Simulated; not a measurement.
# HgTm, r2SCAN: a self-consistent calculation at fixed positions

Program: an electronic-structure code (development build), plane waves with its own PAW datasets. The cell is a known structure type with other elements put in, at an estimated volume. It was generated, and needn't be a real material.

## Input

Lengths are in Å, energies in eV and positions fractional. Keys for the starting density, mixing and convergence are left out.

```yaml
crystal:
  lattice:
    - [0.0, 3.097142, 3.097142]
    - [3.097142, 0.0, 3.097142]
    - [3.097142, 3.097142, 0.0]
  atoms:
    - { symbol: Hg, position: [0.0, 0.0, 0.0] }
    - { symbol: Tm, position: [0.5, 0.5, 0.5] }
kpoints:
  mp_grid: { grid: [5, 5, 5], shift: [0.0, 0.0, 0.0] }
magnetization:
  spin_polarized: false
scf:
  occupations: { method: fermi_dirac }
  lower_state_search: standard
hamiltonian:
  pseudopotentials: { kind: paw }
  xc: r2scan
basis:
  ecutwfc: 500
```

## Result

- Free energy: -26750.6909 eV per cell, -13375.3454 eV per atom (its zero depends on the PAW datasets)
- Energy extrapolated to zero smearing: -26750.5194 eV per cell
- Valence electrons: 43
- k-points at the start of the run: 63 (the crystal's symmetry wasn't imposed)
- Spin: not polarised

Electrons near each atom are the smooth valence density's integral over a sphere (radii in Å: Hg 1.40, Tm 1.40). The spheres may overlap, only waves up to 11 Å⁻¹ are summed, and the values aren't ionic charges.

| Atom | Electrons |
|---|---|
| Hg 1 | 18.73 |
| Tm 2 | 20.83 |

Long-wave Fourier components of the smooth valence density, as the integral over the cell of the density times exp(-iG·r), in electrons:

| h k l | d, Å | Re | Im |
|---|---|---|---|
| 1 1 1 | 3.576 | -3.01 | 0.00 |
| 0 0 1 | 3.576 | -3.01 | 0.00 |
| 0 1 0 | 3.576 | -3.01 | 0.00 |
| 1 0 0 | 3.576 | -3.01 | 0.00 |
| 0 1 1 | 3.097 | 28.8 | 0.00 |
| 1 0 1 | 3.097 | 28.8 | 0.00 |
| 1 1 0 | 3.097 | 28.8 | 0.00 |
| 1 2 1 | 2.190 | 21.6 | 0.00 |
| 2 1 1 | 2.190 | 21.6 | 0.00 |
| 0 1 -1 | 2.190 | 21.6 | 0.00 |
| 1 0 -1 | 2.190 | 21.6 | 0.00 |
| 1 1 2 | 2.190 | 21.6 | 0.00 |
| 1 -1 0 | 2.190 | 21.6 | 0.00 |
| 0 1 2 | 1.868 | -4.08 | 0.00 |

This state isn't known to be the ground state. Spin polarisation was switched off, and a magnetic state may lie much lower.
